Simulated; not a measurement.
# KTbS2, PBE +U with spin-orbit coupling: a self-consistent calculation at fixed positions

Program: an electronic-structure code (development build), plane waves with its own PAW datasets. The cell is a known structure type with other elements put in, at an estimated volume. It was generated, and needn't be a real material.

## Input

Lengths are in Å, energies in eV and positions fractional. Keys for the starting density, mixing and convergence are left out.

```yaml
crystal:
  lattice:
    - [3.954709, 0.0, 0.0]
    - [-1.977355, 3.424882, 0.0]
    - [0.0, -2.283251, 7.51346]
  atoms:
    - { symbol: K, position: [0.0, 0.0, 0.0] }
    - { symbol: Tb, position: [0.5, 0.0, 0.5], spin: 6, spin_axis: [0.0, -0.29076, 0.9568] }
    - { symbol: S, position: [0.23113, 0.46226, 0.69339] }
    - { symbol: S, position: [0.76887, 0.53774, 0.30661] }
kpoints:
  mp_grid: { grid: [5, 6, 3], shift: [0.0, 0.0, 0.5] }
magnetization:
  noncollinear: true
  spin_orbit: true
scf:
  occupations: { method: fermi_dirac, width: 0.0439 }
hamiltonian:
  pseudopotentials: { kind: paw_fr }
  xc: pbe
  hubbard:
    projectors: all-electron-ortho-atomic
    sites: [{ species: Tb, l: f, u_eff: 5.25 }]
basis:
  ecutwfc: 420
```

## Result

- Free energy: -13303.7290 eV per cell, -3325.9322 eV per atom (its zero depends on the PAW datasets)
- Energy extrapolated to zero smearing: -13303.7290 eV per cell
- Valence electrons: 40
- k-points at the start of the run: 46
- Spin: spinor wavefunctions
- Total spin moment of the cell: about (0.0, -5.5, 2.1) μB

Electrons near each atom are the smooth valence density's integral over a sphere (radii in Å: K 1.40, Tb 1.40, S 1.32). The spheres may overlap, only waves up to 11 Å⁻¹ are summed, and the values aren't ionic charges. The spin moments are the program's own, under a smooth weight round each atom that overlaps its neighbours', so an atom can show some of a neighbour's spin and they needn't add up to the total.

| Atom | Electrons | Spin moment (x, y, z), μB |
|---|---|---|
| K 1 | 7.85 | 0.00, 0.00, 0.00 |
| Tb 2 | 16.74 | 0.01, -5.34, 2.00 |
| S 3 | 5.44 | 0.00, 0.01, 0.00 |
| S 4 | 5.44 | 0.00, 0.01, 0.00 |

Eigenvalues of the Hubbard occupation matrices (spin and orbital together):

- Tb 2 4f: 0.00 0.00 0.01 0.01 0.02 0.02 1.00 1.00 1.00 1.00 1.00 1.00 1.00 1.00

Long-wave Fourier components of the smooth valence density, as its integral over the cell times exp(-iG·r), in electrons:

| h k l | d, Å | Re | Im |
|---|---|---|---|
| 0 0 1 | 7.513 | -13.0 | 0.00 |
| 0 0 2 | 3.757 | 13.6 | 0.00 |
| 0 1 -1 | 3.386 | -6.10 | 0.00 |
| 1 0 0 | 3.386 | -6.10 | 0.00 |
| 1 -1 0 | 3.386 | -6.10 | 0.00 |
| 0 1 0 | 3.277 | 11.6 | 0.00 |
| 1 0 -1 | 3.277 | 11.6 | 0.00 |
| 1 -1 1 | 3.277 | 11.6 | 0.00 |
| 0 1 -2 | 2.927 | 20.8 | 0.00 |
| 1 0 1 | 2.927 | 20.8 | 0.00 |
| 1 -1 -1 | 2.927 | 20.8 | 0.00 |
| 0 1 1 | 2.727 | -3.52 | 0.00 |
| 1 0 -2 | 2.727 | -3.52 | 0.00 |
| 1 -1 2 | 2.727 | -3.52 | 0.00 |

This state isn't known to be the ground state. An open f shell has many self-consistent states, and a run often ends in a higher one.
